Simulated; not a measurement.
# SiCaO4Li2, HSE06: a self-consistent calculation at fixed positions

Program: an electronic-structure code (development build), plane waves with its own PAW datasets. The cell is strained, with displaced atoms. It was generated, and needn't be a real material.

## Input

Lengths are in Å, energies in eV and positions fractional. Keys for the starting density, mixing and convergence are left out.

```yaml
crystal:
  lattice:
    - [-2.578665, 2.542802, 3.213275]
    - [2.570776, -2.502912, 3.176096]
    - [2.515824, 2.440071, -3.182235]
  atoms:
    - { symbol: Si, position: [0.004478, 0.974283, 0.981766] }
    - { symbol: Ca, position: [0.485963, 0.463807, 0.975823] }
    - { symbol: O, position: [0.286669, 0.350132, 0.339895] }
    - { symbol: O, position: [0.674481, 0.052667, 0.011723] }
    - { symbol: O, position: [0.020456, 0.998158, 0.663621] }
    - { symbol: O, position: [0.03968, 0.670524, 0.01007] }
    - { symbol: Li, position: [0.72063, 0.253429, 0.512277] }
    - { symbol: Li, position: [0.26425, 0.764497, 0.496492] }
kpoints:
  mp_grid: { grid: [3, 3, 3], shift: [0, 0, 0] }
magnetization:
  spin_polarized: false
scf:
  occupations: { method: gaussian, width: 0.011 }
hamiltonian:
  pseudopotentials: { kind: paw }
  xc: hse06
basis:
  ecutwfc: 420
```

## Result

The hybrid ran on the mesh above. Its free energy and density were then corrected to a 5×5×5 mesh, by adding the change that a PBE run showed between the two meshes.

- Free energy: -5142.9011 eV per cell, -642.8626 eV per atom (its zero depends on the PAW datasets)
- Valence electrons: 44
- k-points at the start of the run: 14
- Spin: not polarised

Electrons near each atom are the smooth valence density's integral over a sphere (radii in Å: Si 1.40, Ca 1.40, O 0.95, Li 1.40). The spheres may overlap, only waves up to 11 Å⁻¹ are summed, and the values aren't ionic charges.

| Atom | Electrons |
|---|---|
| Si 1 | 7.58 |
| Ca 2 | 8.53 |
| O 3 | 5.90 |
| O 4 | 5.82 |
| O 5 | 5.92 |
| O 6 | 5.95 |
| Li 7 | 3.43 |
| Li 8 | 4.32 |

Long-wave Fourier components of the smooth valence density, as the integral over the cell of the density times exp(-iG·r), in electrons:

| h k l | d, Å | Re | Im |
|---|---|---|---|
| 1 0 -1 | 3.983 | -0.28 | 1.45 |
| 0 1 0 | 3.975 | -0.22 | -2.60 |
| 1 0 0 | 3.952 | 1.02 | -3.15 |
| 0 1 -1 | 3.905 | -0.56 | -2.22 |
| 1 -1 0 | 3.604 | 6.34 | -0.50 |
| 0 0 1 | 3.515 | 8.33 | 0.59 |
| 1 1 -1 | 3.195 | -3.83 | 1.74 |
| 1 -1 -1 | 2.543 | -3.08 | -2.49 |
| 1 -1 1 | 2.491 | 0.82 | 0.19 |
| 2 0 -1 | 2.403 | 7.29 | -11.1 |
| 0 2 -1 | 2.378 | 4.93 | -10.7 |
| 1 1 0 | 2.373 | 7.80 | 11.3 |
| 1 1 -2 | 2.356 | 7.87 | 11.9 |
| 2 -1 -1 | 2.159 | -8.04 | -4.93 |

This state isn't known to be the ground state.
